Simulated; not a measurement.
# O6Ba2MoCo, r2SCAN with spin-orbit coupling: a self-consistent calculation at fixed positions

Program: an electronic-structure code (development build), plane waves with its own PAW datasets. The cell is strained, with displaced atoms. It was generated, and needn't be a real material.

## Input

Lengths are in Å, energies in eV and positions fractional. Keys for the starting density, mixing and convergence are left out.

```yaml
crystal:
  lattice:
    - [0.08245, 3.929335, 3.881133]
    - [4.086466, -0.017429, 3.981012]
    - [4.034711, 3.977459, 0.034326]
  atoms:
    - { symbol: O, position: [0.740523, 0.24766, 0.248342] }
    - { symbol: O, position: [0.229994, 0.75451, 0.260177] }
    - { symbol: O, position: [0.257499, 0.746286, 0.735686] }
    - { symbol: O, position: [0.723138, 0.267744, 0.743848] }
    - { symbol: O, position: [0.263476, 0.275521, 0.724075] }
    - { symbol: O, position: [0.732503, 0.739964, 0.271728] }
    - { symbol: Ba, position: [0.241414, 0.273397, 0.239013] }
    - { symbol: Ba, position: [0.754696, 0.761789, 0.73549] }
    - { symbol: Mo, position: [0.504526, 0.497773, 0.491584] }
    - { symbol: Co, position: [0.994364, 0.022758, 0.998445] }
kpoints:
  mp_grid: { grid: [4, 4, 4], shift: [0.0, 0.0, 0.0] }
magnetization:
  noncollinear: true
  spin_orbit: true
scf:
  occupations: { method: fermi_dirac }
hamiltonian:
  pseudopotentials: { kind: paw_fr }
  xc: r2scan
basis:
  ecutwfc: 500
```

## Result

- Free energy: -25413.0871 eV per cell, -2541.3087 eV per atom (its zero depends on the PAW datasets)
- Energy extrapolated to zero smearing: -25413.0120 eV per cell
- Valence electrons: 87
- k-points at the start of the run: 36
- Spin: spinor wavefunctions, with every site's spin moment under 0.01 μB

Electrons near each atom are the smooth valence density's integral over a sphere (radii in Å: O 0.95, Ba 1.40, Mo 1.40, Co 1.39). The spheres may overlap, only waves up to 11 Å⁻¹ are summed, and the values aren't ionic charges.

| Atom | Electrons |
|---|---|
| O 1 | 5.77 |
| O 2 | 5.75 |
| O 3 | 5.73 |
| O 4 | 5.79 |
| O 5 | 5.83 |
| O 6 | 5.79 |
| Ba 7 | 7.43 |
| Ba 8 | 7.44 |
| Mo 9 | 13.94 |
| Co 10 | 16.87 |

Long-wave Fourier components of the smooth valence density, as the integral over the cell of the density times exp(-iG·r), in electrons:

| h k l | d, Å | Re | Im |
|---|---|---|---|
| 0 1 0 | 4.643 | 2.01 | -2.02 |
| 1 1 1 | 4.614 | 3.43 | -1.81 |
| 0 0 1 | 4.563 | 1.62 | -0.45 |
| 1 0 0 | 4.489 | 3.00 | 0.70 |
| 0 1 1 | 4.018 | 23.1 | -2.85 |
| 1 0 1 | 3.962 | 23.4 | -0.64 |
| 1 1 0 | 3.912 | 23.5 | 0.79 |
| 1 2 1 | 2.852 | 16.5 | -3.60 |
| 1 1 2 | 2.832 | 16.5 | -1.70 |
| 1 -1 0 | 2.809 | 16.3 | 1.35 |
| 0 1 -1 | 2.807 | 16.5 | -2.50 |
| 2 1 1 | 2.760 | 16.3 | -1.74 |
| 1 0 -1 | 2.756 | 16.2 | 1.11 |
| 1 2 2 | 2.438 | 4.53 | -3.12 |

A later search on this cell and these settings reached a state 104 meV per atom lower, so the state above isn't the ground state.
